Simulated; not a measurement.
# K3InF6, r2SCAN: a self-consistent calculation at fixed positions

Program: an electronic-structure code (development build), plane waves with its own PAW datasets. The cell is a known structure type with other elements put in, at an estimated volume. It was generated, and needn't be a real material.

## Input

Lengths are in Å, energies in eV and positions fractional. Keys for the starting density, mixing and convergence are left out.

```yaml
crystal:
  lattice:
    - [0.0, 4.427621, 4.427621]
    - [4.427621, 0.0, 4.427621]
    - [4.427621, 4.427621, 0.0]
  atoms:
    - { symbol: K, position: [0.25, 0.25, 0.25] }
    - { symbol: K, position: [0.75, 0.75, 0.75] }
    - { symbol: K, position: [0.0, 0.0, 0.0] }
    - { symbol: In, position: [0.5, 0.5, 0.5] }
    - { symbol: F, position: [0.7098, 0.2902, 0.2902] }
    - { symbol: F, position: [0.2902, 0.7098, 0.2902] }
    - { symbol: F, position: [0.2902, 0.7098, 0.7098] }
    - { symbol: F, position: [0.7098, 0.2902, 0.7098] }
    - { symbol: F, position: [0.2902, 0.2902, 0.7098] }
    - { symbol: F, position: [0.7098, 0.7098, 0.2902] }
kpoints:
  mp_grid: { grid: [4, 4, 4], shift: [0.0, 0.0, 0.0] }
magnetization:
  spin_polarized: false
scf:
  occupations: { method: fermi_dirac }
  lower_state_search: "off"
hamiltonian:
  pseudopotentials: { kind: paw }
  xc: r2scan
basis:
  ecutwfc: 500
```

## Result

- Free energy: -15106.6400 eV per cell, -1510.6640 eV per atom (its zero depends on the PAW datasets)
- Energy extrapolated to zero smearing: -15106.6400 eV per cell
- Valence electrons: 82
- k-points at the start of the run: 8
- Spin: not polarised

Electrons near each atom are the smooth valence density's integral over a sphere (radii in Å: K 1.40, In 1.40, F 0.96). The spheres may overlap, only waves up to 11 Å⁻¹ are summed, and the values aren't ionic charges.

| Atom | Electrons |
|---|---|
| K 1 | 7.77 |
| K 2 | 7.77 |
| K 3 | 7.90 |
| In 4 | 13.53 |
| F 5 | 6.83 |
| F 6 | 6.83 |
| F 7 | 6.83 |
| F 8 | 6.83 |
| F 9 | 6.83 |
| F 10 | 6.83 |

Long-wave Fourier components of the smooth valence density, as the integral over the cell of the density times exp(-iG·r), in electrons:

| h k l | d, Å | Re | Im |
|---|---|---|---|
| 0 0 1 | 5.113 | -13.1 | 0.00 |
| 0 1 0 | 5.113 | -13.1 | 0.00 |
| 1 0 0 | 5.113 | -13.1 | 0.00 |
| 1 1 1 | 5.113 | -13.1 | 0.00 |
| 0 1 1 | 4.428 | 17.6 | 0.00 |
| 1 0 1 | 4.428 | 17.6 | 0.00 |
| 1 1 0 | 4.428 | 17.6 | 0.00 |
| 0 1 -1 | 3.131 | 14.9 | 0.00 |
| 1 0 -1 | 3.131 | 14.9 | 0.00 |
| 1 1 2 | 3.131 | 14.9 | 0.00 |
| 1 2 1 | 3.131 | 14.9 | 0.00 |
| 1 -1 0 | 3.131 | 14.9 | 0.00 |
| 2 1 1 | 3.131 | 14.9 | 0.00 |
| 0 1 2 | 2.670 | -0.36 | 0.00 |

This state isn't known to be the ground state.
